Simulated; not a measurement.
# Se8P2Cu6, r2SCAN: a self-consistent calculation at fixed positions

Program: an electronic-structure code (development build), plane waves with its own PAW datasets. The cell is disordered. It was generated, and needn't be a real material.

## Input

Lengths are in Å, energies in eV and positions fractional. Keys for the starting density, mixing and convergence are left out.

```yaml
crystal:
  lattice:
    - [7.638017, 0.641966, -1.635455]
    - [0.152335, 7.331605, 0.459541]
    - [-0.57572, 0.744672, 6.415774]
  atoms:
    - { symbol: Se, position: [0.839464, 0.103338, 0.383164] }
    - { symbol: Se, position: [0.623781, 0.826383, 0.344488] }
    - { symbol: P, position: [0.666745, 0.471649, 0.673735] }
    - { symbol: P, position: [0.534338, 0.216798, 0.453488] }
    - { symbol: Se, position: [0.042736, 0.491675, 0.122612] }
    - { symbol: Se, position: [0.005712, 0.854623, 0.190531] }
    - { symbol: Cu, position: [0.90555, 0.793874, 0.748582] }
    - { symbol: Cu, position: [0.442568, 0.317181, 0.973416] }
    - { symbol: Cu, position: [0.48507, 0.857403, 0.703362] }
    - { symbol: Cu, position: [0.194363, 0.1293, 0.382685] }
    - { symbol: Se, position: [0.008266, 0.281979, 0.797904] }
    - { symbol: Se, position: [0.391371, 0.570142, 0.250175] }
    - { symbol: Se, position: [0.72636, 0.104194, 0.879491] }
    - { symbol: Se, position: [0.683201, 0.580755, 0.08307] }
    - { symbol: Cu, position: [0.217123, 0.601959, 0.589508] }
    - { symbol: Cu, position: [0.285487, 0.96696, 0.011164] }
kpoints:
  mp_grid: { grid: [3, 3, 3], shift: [0.0, 0.5, 0.0] }
magnetization:
  spin_polarized: false
scf:
  occupations: { method: fermi_dirac }
  lower_state_search: "off"
hamiltonian:
  pseudopotentials: { kind: paw }
  xc: r2scan
basis:
  ecutwfc: 500
```

## Result

- Free energy: -85119.1812 eV per cell, -5319.9488 eV per atom (its zero depends on the PAW datasets)
- Energy extrapolated to zero smearing: -85119.0620 eV per cell
- Valence electrons: 252
- k-points at the start of the run: 14
- Spin: not polarised

Electrons near each atom are the smooth valence density's integral over a sphere (radii in Å: Se 1.40, P 1.39, Cu 1.40). The spheres may overlap, only waves up to 11 Å⁻¹ are summed, and the values aren't ionic charges.

| Atom | Electrons |
|---|---|
| Se 1 | 14.78 |
| Se 2 | 14.81 |
| P 3 | 4.01 |
| P 4 | 4.13 |
| Se 5 | 14.78 |
| Se 6 | 14.81 |
| Cu 7 | 17.97 |
| Cu 8 | 18.00 |
| Cu 9 | 18.04 |
| Cu 10 | 18.01 |
| Se 11 | 14.74 |
| Se 12 | 14.83 |
| Se 13 | 14.83 |
| Se 14 | 14.77 |
| Cu 15 | 17.95 |
| Cu 16 | 17.98 |

Long-wave Fourier components of the smooth valence density, as the integral over the cell of the density times exp(-iG·r), in electrons:

| h k l | d, Å | Re | Im |
|---|---|---|---|
| 1 0 0 | 7.435 | 1.38 | -9.08 |
| 0 1 0 | 7.157 | 16.5 | 16.7 |
| 0 0 1 | 6.081 | 20.2 | -6.71 |
| 1 0 -1 | 5.621 | 5.39 | 6.34 |
| 1 1 0 | 5.581 | -1.50 | 5.48 |
| 0 1 1 | 5.202 | -9.99 | -6.81 |
| 1 -1 0 | 4.815 | 11.3 | 18.7 |
| 1 -1 -1 | 4.609 | 9.20 | -12.8 |
| 1 1 -1 | 4.253 | 6.13 | 8.88 |
| 0 1 -1 | 4.219 | -10.9 | -19.5 |
| 1 0 1 | 4.130 | -16.3 | 4.58 |
| 1 1 1 | 3.983 | -12.9 | -12.6 |
| 2 0 0 | 3.717 | 5.87 | 4.91 |
| 2 0 -1 | 3.716 | 33.8 | 1.42 |

This state isn't known to be the ground state.
